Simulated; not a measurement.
# F4V2, HSE06: a self-consistent calculation at fixed positions

Program: an electronic-structure code (development build), plane waves with its own PAW datasets. The cell is a known structure type with other elements put in, at an estimated volume. It was generated, and needn't be a real material.

## Input

Lengths are in Å, energies in eV and positions fractional. Keys for the starting density, mixing and convergence are left out.

```yaml
crystal:
  lattice:
    - [4.73209947, 0.0, 0.0]
    - [0.0, 4.73209947, 0.0]
    - [0.0, 0.0, 3.00876476]
  atoms:
    - { symbol: F, position: [0.3, 0.3, 0.0] }
    - { symbol: F, position: [0.2, 0.8, 0.5] }
    - { symbol: F, position: [0.7, 0.7, 0.0] }
    - { symbol: F, position: [0.8, 0.2, 0.5] }
    - { symbol: V, position: [0.0, 0.0, 0.0], spin: 2.0 }
    - { symbol: V, position: [0.5, 0.5, 0.5], spin: -2.0 }
kpoints:
  mp_grid: { grid: [4, 4, 6], shift: [0, 0, 0] }
magnetization:
  spin_polarized: true
scf:
  occupations: { method: fermi_dirac }
hamiltonian:
  pseudopotentials: { kind: paw }
  xc: hse06
basis:
  ecutwfc: 420
```

## Result

- Free energy: -9061.7471 eV per cell, -1510.2912 eV per atom (its zero depends on the PAW datasets)
- Energy extrapolated to zero smearing: -9061.7471 eV per cell
- Valence electrons: 54
- k-points at the start of the run: 28
- Spin: collinear
- Total spin moment of the cell: about 0.0 μB

Electrons near each atom are the smooth valence density's integral over a sphere (radii in Å: F 0.96, V 1.40). The spheres may overlap, only waves up to 11 Å⁻¹ are summed, and the values aren't ionic charges. The spin moments are the program's own, from other spheres that don't overlap.

| Atom | Electrons | Spin moment, μB |
|---|---|---|
| F 1 | 6.84 | -0.01 |
| F 2 | 6.84 | 0.01 |
| F 3 | 6.84 | -0.01 |
| F 4 | 6.84 | 0.01 |
| V 5 | 12.66 | 2.21 |
| V 6 | 12.66 | -2.21 |

Long-wave Fourier components of the smooth valence density, as its integral over the cell times exp(-iG·r), in electrons:

| h k l | d, Å | Re | Im |
|---|---|---|---|
| 1 1 0 | 3.346 | 20.1 | 0.00 |
| 1 -1 0 | 3.346 | 20.1 | 0.00 |
| 0 1 1 | 2.539 | 8.75 | 0.00 |
| 0 1 -1 | 2.539 | 8.75 | 0.00 |
| 1 0 1 | 2.539 | 8.75 | 0.00 |
| 1 0 -1 | 2.539 | 8.75 | 0.00 |
| 0 2 0 | 2.366 | -1.19 | 0.00 |
| 2 0 0 | 2.366 | -1.19 | 0.00 |
| 1 1 1 | 2.237 | -16.2 | 0.00 |
| 1 1 -1 | 2.237 | -16.2 | 0.00 |
| 1 -1 1 | 2.237 | 16.2 | 0.00 |
| 1 -1 -1 | 2.237 | 16.2 | 0.00 |
| 1 2 0 | 2.116 | 9.54 | 0.00 |
| 1 -2 0 | 2.116 | -9.54 | 0.00 |

This state isn't known to be the ground state. A hybrid can settle in a wrong state on a partly filled d or f shell, so these values are doubtful.
